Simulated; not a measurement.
# Cs2HfVCl6, r2SCAN: a self-consistent calculation at fixed positions

Program: an electronic-structure code (development build), plane waves with its own PAW datasets. The cell is a known structure type with other elements put in, at an estimated volume. It was generated, and needn't be a real material.

## Input

Lengths are in Å, energies in eV and positions fractional. Keys for the starting density, mixing and convergence are left out.

```yaml
crystal:
  lattice:
    - [0.0, 5.15614354, 5.15614354]
    - [5.15614354, 0.0, 5.15614354]
    - [5.15614354, 5.15614354, 0.0]
  atoms:
    - { symbol: Cs, position: [0.25, 0.25, 0.25] }
    - { symbol: Cs, position: [0.75, 0.75, 0.75] }
    - { symbol: Hf, position: [0.5, 0.5, 0.5] }
    - { symbol: V, position: [0.0, 0.0, 0.0] }
    - { symbol: Cl, position: [0.23135, 0.76865, 0.76865] }
    - { symbol: Cl, position: [0.76865, 0.23135, 0.76865] }
    - { symbol: Cl, position: [0.76865, 0.23135, 0.23135] }
    - { symbol: Cl, position: [0.23135, 0.76865, 0.23135] }
    - { symbol: Cl, position: [0.76865, 0.76865, 0.23135] }
    - { symbol: Cl, position: [0.23135, 0.23135, 0.76865] }
kpoints:
  mp_grid: { grid: [3, 3, 3], shift: [0.0, 0.0, 0.0] }
magnetization:
  spin_polarized: false
scf:
  occupations: { method: fermi_dirac }
  lower_state_search: "off"
hamiltonian:
  pseudopotentials: { kind: paw }
  xc: r2scan
basis:
  ecutwfc: 500
```

## Result

- Free energy: -36538.3242 eV per cell, -3653.8324 eV per atom (its zero depends on the PAW datasets)
- Energy extrapolated to zero smearing: -36538.1958 eV per cell
- Valence electrons: 99
- k-points at the start of the run: 4
- Spin: not polarised

Electrons near each atom are the smooth valence density's integral over a sphere (radii in Å: Cs 1.40, Hf 1.40, V 1.40, Cl 1.28). The spheres may overlap, only waves up to 11 Å⁻¹ are summed, and the values aren't ionic charges.

| Atom | Electrons |
|---|---|
| Cs 1 | 6.68 |
| Cs 2 | 6.68 |
| Hf 3 | 23.65 |
| V 4 | 12.27 |
| Cl 5 | 6.28 |
| Cl 6 | 6.28 |
| Cl 7 | 6.28 |
| Cl 8 | 6.28 |
| Cl 9 | 6.28 |
| Cl 10 | 6.28 |

Long-wave Fourier components of the smooth valence density, as its integral over the cell times exp(-iG·r), in electrons:

| h k l | d, Å | Re | Im |
|---|---|---|---|
| 0 0 1 | 5.954 | -7.37 | 0.00 |
| 0 1 0 | 5.954 | -7.37 | 0.00 |
| 1 0 0 | 5.954 | -7.37 | 0.00 |
| 1 1 1 | 5.954 | -7.37 | 0.00 |
| 0 1 1 | 5.156 | 32.5 | 0.00 |
| 1 0 1 | 5.156 | 32.5 | 0.00 |
| 1 1 0 | 5.156 | 32.5 | 0.00 |
| 0 1 -1 | 3.646 | 28.5 | 0.00 |
| 1 0 -1 | 3.646 | 28.5 | 0.00 |
| 1 1 2 | 3.646 | 28.5 | 0.00 |
| 1 2 1 | 3.646 | 28.5 | 0.00 |
| 1 -1 0 | 3.646 | 28.5 | 0.00 |
| 2 1 1 | 3.646 | 28.5 | 0.00 |
| 0 1 2 | 3.109 | -9.98 | 0.00 |

This state isn't known to be the ground state.
